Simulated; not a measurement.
# F8W4, r2SCAN: a self-consistent calculation at fixed positions

Program: an electronic-structure code (development build), plane waves with its own PAW datasets. The cell is a known structure type with other elements put in, at an estimated volume. It was generated, and needn't be a real material.

## Input

Lengths are in Å, energies in eV and positions fractional. Keys for the starting density, mixing and convergence are left out.

```yaml
crystal:
  lattice:
    - [4.578766, 0.0, 0.0]
    - [0.0, 8.082583, 0.0]
    - [0.0, 0.0, 5.907704]
  atoms:
    - { symbol: F, position: [0.25, 0.709, 0.99] }
    - { symbol: F, position: [0.25, 0.791, 0.49] }
    - { symbol: F, position: [0.75, 0.291, 0.01] }
    - { symbol: F, position: [0.75, 0.209, 0.51] }
    - { symbol: F, position: [0.25, 0.42, 0.671] }
    - { symbol: F, position: [0.25, 0.08, 0.171] }
    - { symbol: F, position: [0.75, 0.58, 0.329] }
    - { symbol: F, position: [0.75, 0.92, 0.829] }
    - { symbol: W, position: [0.25, 0.418, 0.226] }
    - { symbol: W, position: [0.25, 0.082, 0.726] }
    - { symbol: W, position: [0.75, 0.582, 0.774] }
    - { symbol: W, position: [0.75, 0.918, 0.274] }
kpoints:
  mp_grid: { grid: [4, 3, 3], shift: [0.5, 0.0, 0.5] }
magnetization:
  spin_polarized: false
scf:
  occupations: { method: fermi_dirac }
  lower_state_search: "off"
hamiltonian:
  pseudopotentials: { kind: paw }
  xc: r2scan
basis:
  ecutwfc: 500
```

## Result

- Free energy: -48036.6141 eV per cell, -4003.0512 eV per atom (its zero depends on the PAW datasets)
- Energy extrapolated to zero smearing: -48036.4120 eV per cell
- Valence electrons: 112
- k-points at the start of the run: 8
- Spin: not polarised

Electrons near each atom are the smooth valence density's integral over a sphere (radii in Å: F 0.96, W 1.40). The spheres may overlap, only waves up to 11 Å⁻¹ are summed, and the values aren't ionic charges.

| Atom | Electrons |
|---|---|
| F 1 | 6.59 |
| F 2 | 6.59 |
| F 3 | 6.59 |
| F 4 | 6.59 |
| F 5 | 6.60 |
| F 6 | 6.60 |
| F 7 | 6.60 |
| F 8 | 6.60 |
| W 9 | 11.50 |
| W 10 | 11.50 |
| W 11 | 11.50 |
| W 12 | 11.50 |

Long-wave Fourier components of the smooth valence density, as its integral over the cell times exp(-iG·r), in electrons:

| h k l | d, Å | Re | Im |
|---|---|---|---|
| 0 1 1 | 4.769 | -1.36 | 0.00 |
| 0 1 -1 | 4.769 | -1.36 | 0.00 |
| 0 2 0 | 4.041 | 10.7 | 0.00 |
| 1 1 0 | 3.984 | -6.02 | 0.00 |
| 1 -1 0 | 3.984 | 6.02 | 0.00 |
| 0 2 1 | 3.336 | 10.7 | 0.00 |
| 0 2 -1 | 3.336 | -10.7 | 0.00 |
| 1 1 1 | 3.303 | 9.23 | 0.00 |
| 1 1 -1 | 3.303 | -9.23 | 0.00 |
| 1 -1 1 | 3.303 | 9.23 | 0.00 |
| 1 -1 -1 | 3.303 | -9.23 | 0.00 |
| 0 0 2 | 2.954 | -16.7 | 0.00 |
| 0 1 2 | 2.774 | -14.7 | 0.00 |
| 0 1 -2 | 2.774 | 14.7 | 0.00 |

This state isn't known to be the ground state.
